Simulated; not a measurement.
# Li4Cu4O8, PBE +U: a self-consistent calculation at fixed positions

Program: an electronic-structure code (development build), plane waves with its own PAW datasets. The cell is a known structure type with other elements put in, at an estimated volume. It was generated, and needn't be a real material.

## Input

Lengths are in Å, energies in eV and positions fractional. Keys for the starting density, mixing and convergence are left out.

```yaml
crystal:
  lattice:
    - [2.81080131, 0.0, 0.0]
    - [0.0, 5.77196509, 0.0]
    - [0.0, 0.0, 9.17419784]
  atoms:
    - { symbol: Li, position: [0.0, 0.5, 0.0] }
    - { symbol: Li, position: [0.0, 0.5, 0.5] }
    - { symbol: Li, position: [0.5, 0.75, 0.25] }
    - { symbol: Li, position: [0.5, 0.75, 0.75] }
    - { symbol: Cu, position: [0.0, 0.0, 0.0] }
    - { symbol: Cu, position: [0.0, 0.0, 0.5] }
    - { symbol: Cu, position: [0.5, 0.25, 0.25] }
    - { symbol: Cu, position: [0.5, 0.25, 0.75] }
    - { symbol: O, position: [0.0, 0.46, 0.25] }
    - { symbol: O, position: [0.0, 0.46, 0.75] }
    - { symbol: O, position: [0.5, 0.21, 0.0] }
    - { symbol: O, position: [0.5, 0.21, 0.5] }
    - { symbol: O, position: [0.5, 0.79, 0.0] }
    - { symbol: O, position: [0.5, 0.79, 0.5] }
    - { symbol: O, position: [0.0, 0.04, 0.25] }
    - { symbol: O, position: [0.0, 0.04, 0.75] }
kpoints:
  mp_grid: { grid: [6, 3, 2], shift: [0.5, 0.0, 0.5] }
magnetization:
  spin_polarized: true
scf:
  occupations: { method: fermi_dirac, width: 0.033 }
hamiltonian:
  pseudopotentials: { kind: paw }
  xc: pbe
  hubbard:
    projectors: all-electron-ortho-atomic
    sites: [{ species: Cu, l: d, u_eff: 6.1 }]
basis:
  ecutwfc: 420
```

## Result

- Free energy: -31848.3629 eV per cell, -1990.5227 eV per atom (its zero depends on the PAW datasets)
- Energy extrapolated to zero smearing: -31848.3567 eV per cell
- Valence electrons: 136
- k-points at the start of the run: 6
- Spin: collinear
- Total spin moment of the cell: about 0.0 μB

Electrons near each atom are the smooth valence density's integral over a sphere (radii in Å: Li 1.40, Cu 1.40, O 0.95). The spheres may overlap, only waves up to 11 Å⁻¹ are summed, and the values aren't ionic charges. The spin moments are the program's own, from other spheres that don't overlap.

| Atom | Electrons | Spin moment, μB |
|---|---|---|
| Li 1 | 2.92 | 0.00 |
| Li 2 | 2.92 | 0.00 |
| Li 3 | 2.92 | 0.00 |
| Li 4 | 2.92 | 0.00 |
| Cu 5 | 19.80 | 0.01 |
| Cu 6 | 19.80 | 0.01 |
| Cu 7 | 19.80 | 0.01 |
| Cu 8 | 19.80 | 0.01 |
| O 9 | 5.64 | 0.00 |
| O 10 | 5.64 | 0.00 |
| O 11 | 5.67 | 0.00 |
| O 12 | 5.67 | 0.00 |
| O 13 | 5.64 | 0.00 |
| O 14 | 5.64 | 0.00 |
| O 15 | 5.67 | 0.00 |
| O 16 | 5.67 | 0.00 |

Long-wave Fourier components of the smooth valence density, as its integral over the cell times exp(-iG·r), in electrons:

| h k l | d, Å | Re | Im |
|---|---|---|---|
| 0 1 0 | 5.772 | 35.4 | -35.4 |
| 0 1 2 | 3.591 | 31.7 | 31.7 |
| 0 1 -2 | 3.591 | 31.7 | 31.7 |
| 0 2 0 | 2.886 | 0.00 | 0.03 |
| 1 1 0 | 2.527 | 19.3 | 19.3 |
| 1 -1 0 | 2.527 | 19.3 | -19.3 |
| 0 2 2 | 2.443 | 31.9 | 0.00 |
| 0 2 -2 | 2.443 | 31.9 | 0.00 |
| 1 0 2 | 2.397 | 28.2 | 0.00 |
| 1 0 -2 | 2.397 | 28.2 | 0.00 |
| 0 0 4 | 2.293 | 84.0 | 0.00 |
| 1 1 2 | 2.213 | 18.0 | -18.0 |
| 1 1 -2 | 2.213 | 18.0 | -18.0 |
| 1 -1 2 | 2.213 | 18.0 | 18.0 |

This state isn't known to be the ground state.
